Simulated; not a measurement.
# Ti2Cl2O2, r2SCAN: a self-consistent calculation at fixed positions

Program: an electronic-structure code (development build), plane waves with its own PAW datasets. The cell is strained, with displaced atoms. It was generated, and needn't be a real material.

## Input

Lengths are in Å, energies in eV and positions fractional. Keys for the starting density, mixing and convergence are left out.

```yaml
crystal:
  lattice:
    - [3.898465, 0.029231, 0.046425]
    - [0.026069, 3.434344, -0.025714]
    - [0.098363, -0.061091, 8.485443]
  atoms:
    - { symbol: Ti, position: [0.999748, 0.469783, 0.114864] }
    - { symbol: Ti, position: [0.514782, 0.96562, 0.87851] }
    - { symbol: Cl, position: [0.978915, 0.003423, 0.296555] }
    - { symbol: Cl, position: [0.426839, 0.495431, 0.708951] }
    - { symbol: O, position: [0.964312, 0.986713, 0.946745] }
    - { symbol: O, position: [0.487613, 0.542867, 0.053872] }
kpoints:
  mp_grid: { grid: [5, 5, 2], shift: [0.5, 0.5, 0.5] }
magnetization:
  spin_polarized: true
scf:
  occupations: { method: gaussian, width: 0.0191 }
hamiltonian:
  pseudopotentials: { kind: paw }
  xc: r2scan
total_charge: -1
basis:
  ecutwfc: 500
```

## Result

- Free energy: -8314.9208 eV per cell, -1385.8201 eV per atom (its zero depends on the PAW datasets)
- Energy extrapolated to zero smearing: -8314.9204 eV per cell
- Valence electrons: 51
- k-points at the start of the run: 25
- Spin: collinear
- Total spin moment of the cell: about 3.0 μB

Electrons near each atom are the smooth valence density's integral over a sphere (radii in Å: Ti 1.40, Cl 1.28, O 0.95). The spheres may overlap, only waves up to 11 Å⁻¹ are summed, and the values aren't ionic charges. The spin moments are the program's own, from other spheres that don't overlap.

| Atom | Electrons | Spin moment, μB |
|---|---|---|
| Ti 1 | 11.42 | 0.99 |
| Ti 2 | 11.63 | 0.87 |
| Cl 3 | 6.44 | 0.02 |
| Cl 4 | 6.47 | 0.02 |
| O 5 | 5.80 | -0.01 |
| O 6 | 5.78 | -0.01 |

Long-wave Fourier components of the smooth valence density, as its integral over the cell times exp(-iG·r), in electrons:

| h k l | d, Å | Re | Im |
|---|---|---|---|
| 0 0 1 | 8.483 | 23.9 | 0.36 |
| 0 0 2 | 4.242 | 1.30 | 0.34 |
| 1 0 0 | 3.897 | 0.37 | 0.11 |
| 1 0 1 | 3.574 | 1.31 | -14.2 |
| 1 0 -1 | 3.510 | -1.43 | 17.1 |
| 0 1 0 | 3.434 | 0.10 | 1.73 |
| 0 1 -1 | 3.200 | 1.54 | -4.03 |
| 0 1 1 | 3.167 | -1.98 | 7.48 |
| 1 0 2 | 2.904 | -2.06 | -3.96 |
| 1 0 -2 | 2.837 | 2.77 | 6.80 |
| 0 0 3 | 2.828 | 0.79 | -0.79 |
| 0 1 -2 | 2.689 | 1.87 | -20.2 |
| 0 1 2 | 2.650 | -2.46 | 22.1 |
| 1 1 0 | 2.596 | 0.30 | 0.00 |

This state isn't known to be the ground state.
